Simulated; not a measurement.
# Mn, r2SCAN: a self-consistent calculation at fixed positions

Program: an electronic-structure code (development build), plane waves with its own PAW datasets. The system is an isolated atom, molecule or cluster in a periodic box.

## Input

Lengths are in Å, energies in eV and positions fractional. Keys for the starting density, mixing and convergence are left out.

```yaml
crystal:
  lattice:
    - [8.561623, 0.0, 0.0]
    - [0.0, 8.561623, 0.0]
    - [0.0, 0.0, 8.561623]
  atoms:
    - { symbol: Mn, position: [0.5, 0.5, 0.5], spin: 5.0 }
kpoints:
  mp_grid: { grid: [1, 1, 1], shift: [0.0, 0.0, 0.0] }
magnetization:
  spin_polarized: true
scf:
  occupations: { method: fermi_dirac }
hamiltonian:
  pseudopotentials: { kind: paw }
  xc: r2scan
basis:
  ecutwfc: 500
```

## Result

- Free energy: -3900.8102 eV per cell, -3900.8102 eV per atom (its zero depends on the PAW datasets)
- Energy extrapolated to zero smearing: -3900.8099 eV per cell
- Valence electrons: 15
- k-points at the start of the run: 1
- Spin: collinear
- Total spin moment of the cell: about 5.0 μB

Electrons near each atom are the smooth valence density's integral over a sphere (radii in Å: Mn 1.40). The spheres may overlap, only waves up to 11 Å⁻¹ are summed, and the values aren't ionic charges. The spin moments are the program's own, from other spheres that don't overlap.

| Atom | Electrons | Spin moment, μB |
|---|---|---|
| Mn 1 | 13.51 | 5.01 |

Long-wave Fourier components of the smooth valence density, as its integral over the cell times exp(-iG·r), in electrons:

| h k l | d, Å | Re | Im |
|---|---|---|---|
| 0 0 1 | 8.562 | -14.1 | 0.00 |
| 0 1 0 | 8.562 | -14.1 | 0.00 |
| 1 0 0 | 8.562 | -14.1 | 0.00 |
| 0 1 1 | 6.054 | 13.3 | 0.00 |
| 0 1 -1 | 6.054 | 13.3 | 0.00 |
| 1 0 1 | 6.054 | 13.3 | 0.00 |
| 1 0 -1 | 6.054 | 13.3 | 0.00 |
| 1 1 0 | 6.054 | 13.3 | 0.00 |
| 1 -1 0 | 6.054 | 13.3 | 0.00 |
| 1 1 1 | 4.943 | -12.6 | 0.00 |
| 1 1 -1 | 4.943 | -12.6 | 0.00 |
| 1 -1 1 | 4.943 | -12.6 | 0.00 |
| 1 -1 -1 | 4.943 | -12.6 | 0.00 |
| 0 0 2 | 4.281 | 12.1 | 0.00 |

This state isn't known to be the ground state.
